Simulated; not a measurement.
# Ni2As4Cu, PBE: a self-consistent calculation at fixed positions

Program: an electronic-structure code (development build), plane waves with its own PAW datasets. The cell is a crystal's, with a point defect. It was generated, and needn't be a real material.

## Input

Lengths are in Å, energies in eV and positions fractional. Keys for the starting density, mixing and convergence are left out.

```yaml
crystal:
  lattice:
    - [5.025499, -0.033785, -0.012418]
    - [-0.041146, 5.984073, 0.005133]
    - [-0.009249, 0.003139, 3.662641]
  atoms:
    - { symbol: Ni, position: [0.978178, 0.993291, 0.985726] }
    - { symbol: Ni, position: [0.505524, 0.477046, 0.502488] }
    - { symbol: As, position: [0.210571, 0.352269, 0.95233] }
    - { symbol: As, position: [0.84719, 0.62315, 0.014801] }
    - { symbol: As, position: [0.647462, 0.139613, 0.477909] }
    - { symbol: As, position: [0.322395, 0.909669, 0.551749] }
    - { symbol: Cu, position: [0.993755, 0.514977, 0.465132] }
kpoints:
  mp_grid: { grid: [4, 3, 5], shift: [0.5, 0.5, 0.0] }
magnetization:
  spin_polarized: false
scf:
  occupations: { method: methfessel_paxton, width: 0.0917 }
  lower_state_search: "off"
hamiltonian:
  pseudopotentials: { kind: paw }
  xc: pbe
basis:
  ecutwfc: 420
```

## Result

- Free energy: -37726.5851 eV per cell, -5389.5122 eV per atom (its zero depends on the PAW datasets)
- Energy extrapolated to zero smearing: -37726.5858 eV per cell
- Valence electrons: 115
- k-points at the start of the run: 30
- Spin: not polarised

Electrons near each atom are the smooth valence density's integral over a sphere (radii in Å: Ni 1.38, As 1.40, Cu 1.40). The spheres may overlap, only waves up to 11 Å⁻¹ are summed, and the values aren't ionic charges.

| Atom | Electrons |
|---|---|
| Ni 1 | 17.73 |
| Ni 2 | 17.99 |
| As 3 | 14.37 |
| As 4 | 14.94 |
| As 5 | 14.49 |
| As 6 | 14.23 |
| Cu 7 | 19.73 |

Long-wave Fourier components of the smooth valence density, as its integral over the cell times exp(-iG·r), in electrons:

| h k l | d, Å | Re | Im |
|---|---|---|---|
| 0 1 0 | 5.984 | -15.1 | -4.45 |
| 1 0 0 | 5.025 | 14.1 | 0.29 |
| 1 -1 0 | 3.874 | 1.73 | -11.3 |
| 1 1 0 | 3.823 | -4.13 | 7.25 |
| 0 0 1 | 3.663 | -15.2 | 2.44 |
| 0 1 1 | 3.126 | 14.4 | 8.11 |
| 0 1 -1 | 3.122 | 13.4 | -1.83 |
| 0 2 0 | 2.992 | 40.6 | 1.16 |
| 1 0 -1 | 2.967 | 23.4 | 2.85 |
| 1 0 1 | 2.953 | 38.2 | -2.26 |
| 1 -1 -1 | 2.668 | 38.9 | 2.50 |
| 1 -1 1 | 2.655 | 35.0 | 11.8 |
| 1 1 -1 | 2.648 | -9.90 | -1.13 |
| 1 1 1 | 2.641 | -4.12 | 4.27 |

This state isn't known to be the ground state.
